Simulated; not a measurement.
# Ce3Pd3Mg3, a composed functional: a self-consistent calculation at fixed positions

Program: an electronic-structure code (development build), plane waves with its own PAW datasets. The cell matches entry 1534570 of the Crystallography Open Database, at 1.015 times its volume per atom.

## Input

Lengths are in Å, energies in eV and positions fractional. Keys for the starting density, mixing and convergence are left out.

```yaml
crystal:
  lattice:
    - [3.855035, 6.677113, 0.0]
    - [-3.855035, 6.677113, 0.0]
    - [0.0, 0.0, 4.123525]
  atoms:
    - { symbol: Ce, position: [0.58362, 0.41638, 0.5] }
    - { symbol: Ce, position: [0.41638, 0.0, 0.5] }
    - { symbol: Ce, position: [0.0, 0.58362, 0.5] }
    - { symbol: Pd, position: [0.0, 0.0, 0.5] }
    - { symbol: Mg, position: [0.2375, 0.7625, 0.0] }
    - { symbol: Mg, position: [0.7625, 0.0, 0.0] }
    - { symbol: Mg, position: [0.0, 0.2375, 0.0] }
    - { symbol: Pd, position: [0.3333, 0.3334, 0.0] }
    - { symbol: Pd, position: [0.6667, 0.6666, 0.0] }
kpoints:
  mp_grid: { grid: [3, 3, 5], shift: [0.0, 0.0, 0.5] }
magnetization:
  spin_polarized: false
scf:
  occupations: { method: fermi_dirac, width: 0.0129 }
  lower_state_search: "off"
hamiltonian:
  pseudopotentials: { kind: paw }
  xc: { exchange: b88, correlation: lda }
basis:
  ecutwfc: 420
```

## Result

- Free energy: -46947.7892 eV per cell, -5216.4210 eV per atom (its zero depends on the PAW datasets)
- Energy extrapolated to zero smearing: -46947.7832 eV per cell
- Valence electrons: 120
- k-points at the start of the run: 12
- Spin: not polarised

Electrons near each atom are the smooth valence density's integral over a sphere (radii in Å: Ce 1.40, Pd 1.40, Mg 1.40). The spheres may overlap, only waves up to 11 Å⁻¹ are summed, and the values aren't ionic charges.

| Atom | Electrons |
|---|---|
| Ce 1 | 9.33 |
| Ce 2 | 9.33 |
| Ce 3 | 9.33 |
| Pd 4 | 17.37 |
| Mg 5 | 9.03 |
| Mg 6 | 9.03 |
| Mg 7 | 9.03 |
| Pd 8 | 17.34 |
| Pd 9 | 17.34 |

Long-wave Fourier components of the smooth valence density, as its integral over the cell times exp(-iG·r), in electrons:

| h k l | d, Å | Re | Im |
|---|---|---|---|
| 0 1 0 | 6.677 | 3.52 | 0.00 |
| 1 0 0 | 6.677 | 3.54 | 0.00 |
| 1 1 0 | 6.677 | 3.54 | 0.00 |
| 0 0 1 | 4.123 | 17.6 | 0.00 |
| 1 2 0 | 3.855 | 26.8 | 2.40 |
| 1 -1 0 | 3.855 | 26.8 | 2.40 |
| 2 1 0 | 3.855 | 26.8 | -2.40 |
| 0 1 1 | 3.508 | -13.2 | 0.00 |
| 0 1 -1 | 3.508 | -13.2 | 0.00 |
| 1 0 1 | 3.508 | -13.2 | 0.00 |
| 1 0 -1 | 3.508 | -13.2 | 0.00 |
| 1 1 1 | 3.508 | -13.2 | 0.00 |
| 1 1 -1 | 3.508 | -13.2 | 0.00 |
| 0 2 0 | 3.339 | 3.57 | 0.00 |

This state isn't known to be the ground state.
